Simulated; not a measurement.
# Te6Rb2Sc2Zn2, a composed functional: a self-consistent calculation at fixed positions

Program: an electronic-structure code (development build), plane waves with its own PAW datasets. The cell is a known structure type with other elements put in, at an estimated volume. It was generated, and needn't be a real material.

## Input

Lengths are in Å, energies in eV and positions fractional. Keys for the starting density, mixing and convergence are left out.

```yaml
crystal:
  lattice:
    - [8.878613, 0.0, 0.0]
    - [0.0, 4.161137, 0.0]
    - [-3.92802, 0.0, 9.982078]
  atoms:
    - { symbol: Te, position: [0.09686, 0.75, 0.86516] }
    - { symbol: Te, position: [0.90314, 0.25, 0.13484] }
    - { symbol: Rb, position: [0.74309, 0.25, 0.71155] }
    - { symbol: Rb, position: [0.25691, 0.75, 0.28845] }
    - { symbol: Te, position: [0.45401, 0.25, 0.1274] }
    - { symbol: Te, position: [0.54599, 0.75, 0.8726] }
    - { symbol: Sc, position: [0.69567, 0.75, 0.16492] }
    - { symbol: Sc, position: [0.30433, 0.25, 0.83508] }
    - { symbol: Te, position: [0.73584, 0.75, 0.4349] }
    - { symbol: Te, position: [0.26416, 0.25, 0.5651] }
    - { symbol: Zn, position: [0.07244, 0.75, 0.60204] }
    - { symbol: Zn, position: [0.92756, 0.25, 0.39796] }
kpoints:
  mp_grid: { grid: [2, 4, 2], shift: [0.5, 0.0, 0.5] }
magnetization:
  spin_polarized: false
scf:
  occupations: { method: fermi_dirac, width: 0.0377 }
  lower_state_search: "off"
hamiltonian:
  pseudopotentials: { kind: paw }
  xc: { exchange: { pbe: 0.35, b88: 0.65 }, correlation: pbe }
basis:
  ecutwfc: 420
```

## Result

- Free energy: -59452.8063 eV per cell, -4954.4005 eV per atom (its zero depends on the PAW datasets)
- Energy extrapolated to zero smearing: -59452.8063 eV per cell
- Valence electrons: 160
- k-points at the start of the run: 6
- Spin: not polarised

Electrons near each atom are the smooth valence density's integral over a sphere (radii in Å: Te 1.40, Rb 1.40, Sc 1.40, Zn 1.40). The spheres may overlap, only waves up to 11 Å⁻¹ are summed, and the values aren't ionic charges.

| Atom | Electrons |
|---|---|
| Te 1 | 14.18 |
| Te 2 | 14.18 |
| Rb 3 | 7.48 |
| Rb 4 | 7.48 |
| Te 5 | 14.23 |
| Te 6 | 14.23 |
| Sc 7 | 9.55 |
| Sc 8 | 9.55 |
| Te 9 | 14.16 |
| Te 10 | 14.16 |
| Zn 11 | 11.11 |
| Zn 12 | 11.11 |

Long-wave Fourier components of the smooth valence density, as its integral over the cell times exp(-iG·r), in electrons:

| h k l | d, Å | Re | Im |
|---|---|---|---|
| 0 0 1 | 9.982 | 1.70 | 0.00 |
| 1 0 0 | 8.262 | 6.14 | 0.00 |
| 1 0 -1 | 7.954 | -45.8 | 0.00 |
| 1 0 1 | 5.458 | 4.01 | 0.00 |
| 1 0 -2 | 5.196 | 4.97 | 0.00 |
| 0 0 2 | 4.991 | -0.44 | 0.00 |
| 2 0 -1 | 4.434 | 2.13 | 0.00 |
| 2 0 0 | 4.131 | -6.82 | 0.00 |
| 2 0 -2 | 3.977 | -12.3 | 0.00 |
| 0 1 1 | 3.841 | -12.3 | 0.00 |
| 0 1 -1 | 3.841 | 12.3 | 0.00 |
| 1 1 0 | 3.716 | -11.0 | 0.00 |
| 1 -1 0 | 3.716 | 11.0 | 0.00 |
| 1 0 2 | 3.712 | 4.01 | 0.00 |

This state isn't known to be the ground state.
